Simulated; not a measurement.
# Si2Rh4Ce2, r2SCAN: a self-consistent calculation at fixed positions

Program: an electronic-structure code (development build), plane waves with its own PAW datasets. The cell matches entry 1533784 of the Crystallography Open Database, at 1.042 times its volume per atom.

## Input

Lengths are in Å, energies in eV and positions fractional. Keys for the starting density, mixing and convergence are left out.

```yaml
crystal:
  lattice:
    - [4.097388, 0.0, 0.0]
    - [2.048694, -8.988036, 0.0]
    - [0.0, 0.0, -4.123952]
  atoms:
    - { symbol: Si, position: [0.3203, 0.3594, 0.75] }
    - { symbol: Si, position: [0.6797, 0.6406, 0.25] }
    - { symbol: Rh, position: [0.75019, 0.49962, 0.75], spin: 1.0 }
    - { symbol: Rh, position: [0.24981, 0.50038, 0.25], spin: 1.0 }
    - { symbol: Ce, position: [0.09897, 0.80206, 0.75], spin: -1.0 }
    - { symbol: Ce, position: [0.90103, 0.19794, 0.25], spin: -1.0 }
    - { symbol: Rh, position: [0.45339, 0.09322, 0.75], spin: 1.0 }
    - { symbol: Rh, position: [0.54661, 0.90678, 0.25], spin: 1.0 }
kpoints:
  mp_grid: { grid: [5, 2, 5], shift: [0.5, 0.0, 0.5] }
magnetization:
  spin_polarized: true
scf:
  occupations: { method: gaussian, width: 0.2454 }
hamiltonian:
  pseudopotentials: { kind: paw }
  xc: r2scan
basis:
  ecutwfc: 500
```

## Result

- Free energy: -40127.0981 eV per cell, -5015.8873 eV per atom (its zero depends on the PAW datasets)
- Energy extrapolated to zero smearing: -40127.0122 eV per cell
- Valence electrons: 100
- k-points at the start of the run: 18
- Spin: collinear
- Total spin moment of the cell: about -1.8 μB

Electrons near each atom are the smooth valence density's integral over a sphere (radii in Å: Si 1.40, Rh 1.40, Ce 1.40). The spheres may overlap, only waves up to 11 Å⁻¹ are summed, and the values aren't ionic charges. The spin moments are the program's own, from other spheres that don't overlap.

| Atom | Electrons | Spin moment, μB |
|---|---|---|
| Si 1 | 3.86 | 0.00 |
| Si 2 | 3.86 | 0.00 |
| Rh 3 | 16.52 | 0.01 |
| Rh 4 | 16.52 | 0.01 |
| Ce 5 | 9.28 | -0.84 |
| Ce 6 | 9.28 | -0.84 |
| Rh 7 | 16.41 | 0.05 |
| Rh 8 | 16.41 | 0.05 |

Long-wave Fourier components of the smooth valence density, as its integral over the cell times exp(-iG·r), in electrons:

| h k l | d, Å | Re | Im |
|---|---|---|---|
| 0 1 0 | 8.988 | -2.97 | 0.00 |
| 0 2 0 | 4.494 | 25.2 | 0.00 |
| 1 0 0 | 3.995 | -15.8 | 0.00 |
| 1 1 0 | 3.995 | -15.8 | 0.00 |
| 0 1 1 | 3.748 | 4.95 | 0.00 |
| 0 1 -1 | 3.748 | -4.95 | 0.00 |
| 1 2 0 | 3.382 | -15.5 | 0.00 |
| 1 -1 0 | 3.382 | -15.5 | 0.00 |
| 0 2 1 | 3.038 | 12.1 | 0.00 |
| 0 2 -1 | 3.038 | -12.1 | 0.00 |
| 0 3 0 | 2.996 | -31.2 | 0.00 |
| 1 0 1 | 2.869 | -8.10 | 0.00 |
| 1 0 -1 | 2.869 | 8.10 | 0.00 |
| 1 1 1 | 2.869 | 8.10 | 0.00 |

This state isn't known to be the ground state. An open f shell has many self-consistent states, and a run often ends in a higher one.
